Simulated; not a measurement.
# CoF3, PBE +U: a self-consistent calculation at fixed positions

Program: an electronic-structure code (development build), plane waves with its own PAW datasets. The cell is a known structure type with other elements put in, at an estimated volume. It was generated, and needn't be a real material.

## Input

Lengths are in Å, energies in eV and positions fractional. Keys for the starting density, mixing and convergence are left out.

```yaml
crystal:
  lattice:
    - [3.80896106, 0.0, 0.0]
    - [0.0, 3.80896106, 0.0]
    - [0.0, 0.0, 3.80896106]
  symmetry: { detect: false, time_reversal: true }
  atoms:
    - { symbol: Co, position: [0.0, 0.0, 0.0], spin: 4.0 }
    - { symbol: F, position: [0.5, 0.0, 0.0] }
    - { symbol: F, position: [0.0, 0.5, 0.0] }
    - { symbol: F, position: [0.0, 0.0, 0.5] }
kpoints:
  mp_grid: { grid: [5, 5, 5], shift: [0.0, 0.0, 0.0] }
magnetization:
  spin_polarized: true
scf:
  occupations: { method: fermi_dirac }
hamiltonian:
  pseudopotentials: { kind: paw }
  xc: pbe
  hubbard:
    projectors: all-electron-ortho-atomic
    sites: [{ species: Co, l: d, u_eff: 3.37 }]
basis:
  ecutwfc: 420
```

## Result

- Free energy: -7548.3244 eV per cell, -1887.0811 eV per atom (its zero depends on the PAW datasets)
- Energy extrapolated to zero smearing: -7548.3196 eV per cell
- Valence electrons: 38
- k-points at the start of the run: 63
- Spin: collinear
- Total spin moment of the cell: about 4.0 μB

Electrons near each atom are the smooth valence density's integral over a sphere (radii in Å: Co 1.39, F 0.96). The spheres may overlap, only waves up to 11 Å⁻¹ are summed, and the values aren't ionic charges. The spin moments are the program's own, from other spheres that don't overlap.

| Atom | Electrons | Spin moment, μB |
|---|---|---|
| Co 1 | 17.08 | 3.12 |
| F 2 | 6.74 | 0.17 |
| F 3 | 6.73 | 0.21 |
| F 4 | 6.73 | 0.21 |

Eigenvalues of the Hubbard occupation matrices (spin up; spin down):

- Co 1 3d: 0.99 0.99 1.00 1.00 1.00; 0.14 0.16 0.22 0.22 1.00

Long-wave Fourier components of the smooth valence density, as the integral over the cell of the density times exp(-iG·r), in electrons:

| h k l | d, Å | Re | Im |
|---|---|---|---|
| 0 0 1 | 3.809 | 19.4 | 0.00 |
| 0 1 0 | 3.809 | 19.4 | 0.00 |
| 1 0 0 | 3.809 | 19.4 | 0.00 |
| 0 1 1 | 2.693 | 6.31 | 0.00 |
| 0 1 -1 | 2.693 | 6.48 | 0.00 |
| 1 0 1 | 2.693 | 6.36 | 0.00 |
| 1 0 -1 | 2.693 | 6.36 | 0.00 |
| 1 1 0 | 2.693 | 6.36 | 0.00 |
| 1 -1 0 | 2.693 | 6.36 | 0.00 |
| 1 1 1 | 2.199 | -3.00 | 0.00 |
| 1 1 -1 | 2.199 | -2.92 | 0.00 |
| 1 -1 1 | 2.199 | -2.92 | 0.00 |
| 1 -1 -1 | 2.199 | -3.00 | 0.00 |
| 0 0 2 | 1.905 | 20.5 | 0.00 |

This state isn't known to be the ground state.
